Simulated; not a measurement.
# Al2Hg2F4, a composed functional: a self-consistent calculation at fixed positions

Program: an electronic-structure code (development build), plane waves with its own PAW datasets. The cell is a known structure type with other elements put in, at an estimated volume. It was generated, and needn't be a real material.

## Input

Lengths are in Å, energies in eV and positions fractional. Keys for the starting density, mixing and convergence are left out.

```yaml
crystal:
  lattice:
    - [0.0, 3.757848, 3.757848]
    - [3.757848, 0.0, 3.757848]
    - [3.757848, 3.757848, 0.0]
  atoms:
    - { symbol: Al, position: [0.125, 0.125, 0.125] }
    - { symbol: Al, position: [0.875, 0.875, 0.875] }
    - { symbol: Hg, position: [0.375, 0.375, 0.375] }
    - { symbol: Hg, position: [0.625, 0.625, 0.625] }
    - { symbol: F, position: [0.0, 0.0, 0.0] }
    - { symbol: F, position: [0.5, 0.0, 0.0] }
    - { symbol: F, position: [0.0, 0.0, 0.5] }
    - { symbol: F, position: [0.0, 0.5, 0.0] }
kpoints:
  mp_grid: { grid: [4, 4, 4], shift: [0.0, 0.0, 0.0] }
magnetization:
  spin_polarized: false
scf:
  occupations: { method: fermi_dirac }
  lower_state_search: "off"
hamiltonian:
  pseudopotentials: { kind: paw }
  xc: { exchange: rpw86, correlation: pbe }
basis:
  ecutwfc: 420
```

## Result

- Free energy: -32147.0938 eV per cell, -4018.3867 eV per atom (its zero depends on the PAW datasets)
- Energy extrapolated to zero smearing: -32147.0639 eV per cell
- Valence electrons: 74
- k-points at the start of the run: 8
- Spin: not polarised

Electrons near each atom are the smooth valence density's integral over a sphere (radii in Å: Al 1.40, Hg 1.40, F 0.96). The spheres may overlap, only waves up to 11 Å⁻¹ are summed, and the values aren't ionic charges.

| Atom | Electrons |
|---|---|
| Al 1 | 6.38 |
| Al 2 | 6.38 |
| Hg 3 | 18.68 |
| Hg 4 | 18.68 |
| F 5 | 6.93 |
| F 6 | 6.93 |
| F 7 | 6.93 |
| F 8 | 6.93 |

Long-wave Fourier components of the smooth valence density, as its integral over the cell times exp(-iG·r), in electrons:

| h k l | d, Å | Re | Im |
|---|---|---|---|
| 0 0 1 | 4.339 | -8.47 | 0.00 |
| 0 1 0 | 4.339 | -8.47 | 0.00 |
| 1 0 0 | 4.339 | -8.47 | 0.00 |
| 1 1 1 | 4.339 | 8.47 | 0.00 |
| 0 1 -1 | 2.657 | 22.7 | 0.00 |
| 1 0 -1 | 2.657 | 22.7 | 0.00 |
| 1 1 2 | 2.657 | -22.7 | 0.00 |
| 1 2 1 | 2.657 | -22.7 | 0.00 |
| 1 -1 0 | 2.657 | 22.7 | 0.00 |
| 2 1 1 | 2.657 | -22.7 | 0.00 |
| 0 1 2 | 2.266 | 22.2 | 0.00 |
| 0 2 1 | 2.266 | 22.2 | 0.00 |
| 1 0 2 | 2.266 | 22.2 | 0.00 |
| 1 1 -1 | 2.266 | -22.2 | 0.00 |

This state isn't known to be the ground state.
